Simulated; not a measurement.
# Cs2P2H4O4, r2SCAN: a self-consistent calculation at fixed positions

Program: an electronic-structure code (development build), plane waves with its own PAW datasets. The cell is a known structure type with other elements put in, at an estimated volume. It was generated, and needn't be a real material.

## Input

Lengths are in Å, energies in eV and positions fractional. Keys for the starting density, mixing and convergence are left out.

```yaml
crystal:
  lattice:
    - [3.764996, 3.755781, 0.0]
    - [3.764996, -3.755781, 0.0]
    - [3.265241, 0.0, -6.634385]
  atoms:
    - { symbol: Cs, position: [0.64284, 0.35716, 0.75] }
    - { symbol: Cs, position: [0.35716, 0.64284, 0.25] }
    - { symbol: P, position: [0.17744, 0.82256, 0.75] }
    - { symbol: P, position: [0.82256, 0.17744, 0.25] }
    - { symbol: H, position: [0.947, 0.815, 0.888] }
    - { symbol: H, position: [0.185, 0.053, 0.612] }
    - { symbol: H, position: [0.053, 0.185, 0.112] }
    - { symbol: H, position: [0.815, 0.947, 0.388] }
    - { symbol: O, position: [0.39997, 0.83463, 0.83945] }
    - { symbol: O, position: [0.16537, 0.60003, 0.66055] }
    - { symbol: O, position: [0.60003, 0.16537, 0.16055] }
    - { symbol: O, position: [0.83463, 0.39997, 0.33945] }
kpoints:
  mp_grid: { grid: [4, 4, 3], shift: [0.5, 0.5, 0.0] }
magnetization:
  spin_polarized: false
scf:
  occupations: { method: fermi_dirac }
  lower_state_search: "off"
hamiltonian:
  pseudopotentials: { kind: paw }
  xc: r2scan
basis:
  ecutwfc: 500
```

## Result

- Free energy: -15234.0920 eV per cell, -1269.5077 eV per atom (its zero depends on the PAW datasets)
- Energy extrapolated to zero smearing: -15234.0920 eV per cell
- Valence electrons: 56
- k-points at the start of the run: 16
- Spin: not polarised

Electrons near each atom are the smooth valence density's integral over a sphere (radii in Å: Cs 1.40, P 1.39, H 0.66, O 0.95). The spheres may overlap, only waves up to 11 Å⁻¹ are summed, and the values aren't ionic charges.

| Atom | Electrons |
|---|---|
| Cs 1 | 6.74 |
| Cs 2 | 6.74 |
| P 3 | 7.81 |
| P 4 | 7.81 |
| H 5 | 0.86 |
| H 6 | 0.86 |
| H 7 | 0.86 |
| H 8 | 0.86 |
| O 9 | 5.88 |
| O 10 | 5.88 |
| O 11 | 5.88 |
| O 12 | 5.88 |

Long-wave Fourier components of the smooth valence density, as the integral over the cell of the density times exp(-iG·r), in electrons:

| h k l | d, Å | Re | Im |
|---|---|---|---|
| 0 1 0 | 5.023 | -5.55 | 0.00 |
| 1 0 0 | 5.023 | -5.55 | 0.00 |
| 0 1 1 | 4.842 | -3.80 | 0.00 |
| 1 0 1 | 4.842 | 3.80 | 0.00 |
| 1 -1 0 | 3.756 | -21.4 | 0.00 |
| 0 1 -1 | 3.491 | 16.7 | 0.00 |
| 1 0 -1 | 3.491 | -16.7 | 0.00 |
| 1 1 0 | 3.378 | 13.7 | 0.00 |
| 0 0 2 | 3.317 | -19.1 | 0.00 |
| 0 1 2 | 3.313 | 0.10 | 0.00 |
| 1 0 2 | 3.313 | 0.10 | 0.00 |
| 1 -1 1 | 3.268 | 4.95 | 0.00 |
| 1 -1 -1 | 3.268 | -4.95 | 0.00 |
| 1 1 2 | 3.167 | 3.16 | 0.00 |

This state isn't known to be the ground state.
